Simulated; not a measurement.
# N2Al2, B3LYP: a self-consistent calculation at fixed positions

Program: an electronic-structure code (development build), plane waves with its own PAW datasets. The cell is a crystal's, with a point defect. It was generated, and needn't be a real material.

## Input

Lengths are in Å, energies in eV and positions fractional. Keys for the starting density, mixing and convergence are left out.

```yaml
crystal:
  lattice:
    - [1.468458, 2.675172, 0.078418]
    - [-1.524868, 2.707741, 0.066999]
    - [0.018647, 0.137094, 5.059088]
  atoms:
    - { symbol: "N", position: [0.339387, 0.369118, 0.006352] }
    - { symbol: Al, position: [0.690684, 0.642883, 0.515983] }
    - { symbol: "N", position: [0.365606, 0.265814, 0.35611] }
    - { symbol: Al, position: [0.672745, 0.649821, 0.895034] }
kpoints:
  mp_grid: { grid: [4, 4, 2], shift: [0, 0, 0] }
magnetization:
  spin_polarized: false
scf:
  occupations: { method: fermi_dirac }
hamiltonian:
  pseudopotentials: { kind: paw }
  xc: b3lyp
basis:
  ecutwfc: 420
```

## Result

The hybrid ran on the mesh above. Its free energy and density were then corrected to a 7×7×4 mesh, by adding the change that a BLYP run showed between the two meshes.

- Free energy: -1851.4736 eV per cell, -462.8684 eV per atom (its zero depends on the PAW datasets)
- Valence electrons: 16
- k-points at the start of the run: 20
- Spin: not polarised

Electrons near each atom are the smooth valence density's integral over a sphere (radii in Å: N 1.02, Al 1.40). The spheres may overlap, only waves up to 11 Å⁻¹ are summed, and the values aren't ionic charges.

| Atom | Electrons |
|---|---|
| N 1 | 5.11 |
| Al 2 | 3.45 |
| N 3 | 4.99 |
| Al 4 | 3.88 |

Long-wave Fourier components of the smooth valence density, as its integral over the cell times exp(-iG·r), in electrons:

| h k l | d, Å | Re | Im |
|---|---|---|---|
| 0 0 1 | 5.053 | 1.29 | -2.36 |
| 1 1 0 | 2.688 | -3.28 | 4.70 |
| 0 1 0 | 2.639 | -2.81 | -4.77 |
| 1 0 0 | 2.591 | -3.85 | -4.25 |
| 0 0 2 | 2.527 | 2.56 | 2.98 |
| 1 1 1 | 2.428 | 2.46 | 2.85 |
| 0 1 1 | 2.358 | -3.94 | -0.28 |
| 1 0 1 | 2.338 | -2.06 | 0.17 |
| 1 1 -1 | 2.322 | -1.19 | 0.16 |
| 0 1 -1 | 2.321 | 0.59 | -0.37 |
| 1 0 -1 | 2.275 | 1.42 | -2.22 |
| 1 1 2 | 1.893 | -1.59 | 0.61 |
| 0 1 2 | 1.843 | 0.71 | -1.26 |
| 1 0 2 | 1.840 | 0.73 | -2.65 |

This state isn't known to be the ground state.
